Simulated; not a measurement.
# Te2Li2H4O8, r2SCAN: a self-consistent calculation at fixed positions

Program: an electronic-structure code (development build), plane waves with its own PAW datasets. The cell is a slab in vacuum. It was generated, and needn't be a real material.

## Input

Lengths are in Å, energies in eV and positions fractional. Keys for the starting density, mixing and convergence are left out.

```yaml
crystal:
  lattice:
    - [7.196715, 0.0, 0.0]
    - [0.030171, -5.845074, 0.0]
    - [0.0, 0.0, 20.52025666]
  atoms:
    - { symbol: Te, position: [0.177547, 0.745384, 0.45867568] }
    - { symbol: Te, position: [0.568121, 0.237221, 0.58185876] }
    - { symbol: Li, position: [0.111683, 0.228966, 0.56665395] }
    - { symbol: Li, position: [0.660122, 0.739743, 0.48316733] }
    - { symbol: H, position: [0.246482, 0.73592, 0.57085826] }
    - { symbol: H, position: [0.497346, 0.251793, 0.48247961] }
    - { symbol: O, position: [0.267817, 0.747268, 0.52403306] }
    - { symbol: O, position: [0.484542, 0.234834, 0.52456049] }
    - { symbol: O, position: [0.314192, 0.743671, 0.41422484] }
    - { symbol: O, position: [0.650516, 0.24144, 0.42186025] }
    - { symbol: H, position: [0.983483, 0.502349, 0.41700215] }
    - { symbol: H, position: [0.970832, 0.994568, 0.41799163] }
    - { symbol: O, position: [0.064174, 0.539457, 0.4619383] }
    - { symbol: O, position: [0.691343, 0.028497, 0.58501954] }
    - { symbol: O, position: [0.692196, 0.432847, 0.58577516] }
    - { symbol: O, position: [0.058052, 0.951217, 0.45967584] }
kpoints:
  mp_grid: { grid: [3, 3, 1], shift: [0.0, 0.5, 0.0] }
magnetization:
  spin_polarized: false
scf:
  occupations: { method: fermi_dirac }
  lower_state_search: "off"
hamiltonian:
  pseudopotentials: { kind: paw }
  xc: r2scan
efield:
  axis: 3
  dipole_correction: true
basis:
  ecutwfc: 500
```

## Result

- Free energy: -18949.2464 eV per cell, -1184.3279 eV per atom (its zero depends on the PAW datasets)
- Energy extrapolated to zero smearing: -18949.1786 eV per cell
- Valence electrons: 90
- k-points at the start of the run: 5
- Spin: not polarised

Electrons near each atom are the smooth valence density's integral over a sphere (radii in Å: Te 1.40, Li 1.40, H 0.66, O 0.95). The spheres may overlap, only waves up to 11 Å⁻¹ are summed, and the values aren't ionic charges.

| Atom | Electrons |
|---|---|
| Te 1 | 22.18 |
| Te 2 | 20.46 |
| Li 3 | 2.14 |
| Li 4 | 2.13 |
| H 5 | 0.98 |
| H 6 | 1.32 |
| O 7 | 6.51 |
| O 8 | 7.27 |
| O 9 | 6.88 |
| O 10 | 5.37 |
| H 11 | 0.71 |
| H 12 | 0.73 |
| O 13 | 6.50 |
| O 14 | 6.25 |
| O 15 | 6.40 |
| O 16 | 6.46 |

Long-wave Fourier components of the smooth valence density, as its integral over the cell times exp(-iG·r), in electrons:

| h k l | d, Å | Re | Im |
|---|---|---|---|
| 0 0 1 | 20.520 | -82.0 | 3.01 |
| 0 0 2 | 10.260 | 60.6 | -4.02 |
| 1 0 0 | 7.197 | -11.5 | -6.49 |
| 0 0 3 | 6.840 | -32.5 | 2.05 |
| 1 0 1 | 6.791 | -1.79 | -2.59 |
| 1 0 -1 | 6.791 | 20.0 | 18.1 |
| 1 0 2 | 5.892 | 15.8 | 7.30 |
| 1 0 -2 | 5.892 | -21.5 | -29.4 |
| 0 1 0 | 5.845 | 1.62 | -0.72 |
| 0 1 1 | 5.622 | 11.8 | -0.05 |
| 0 1 -1 | 5.622 | -14.5 | -1.88 |
| 0 0 4 | 5.130 | 5.48 | 2.50 |
| 0 1 2 | 5.079 | -22.1 | 3.72 |
| 0 1 -2 | 5.079 | 23.7 | 6.87 |

This state isn't known to be the ground state.
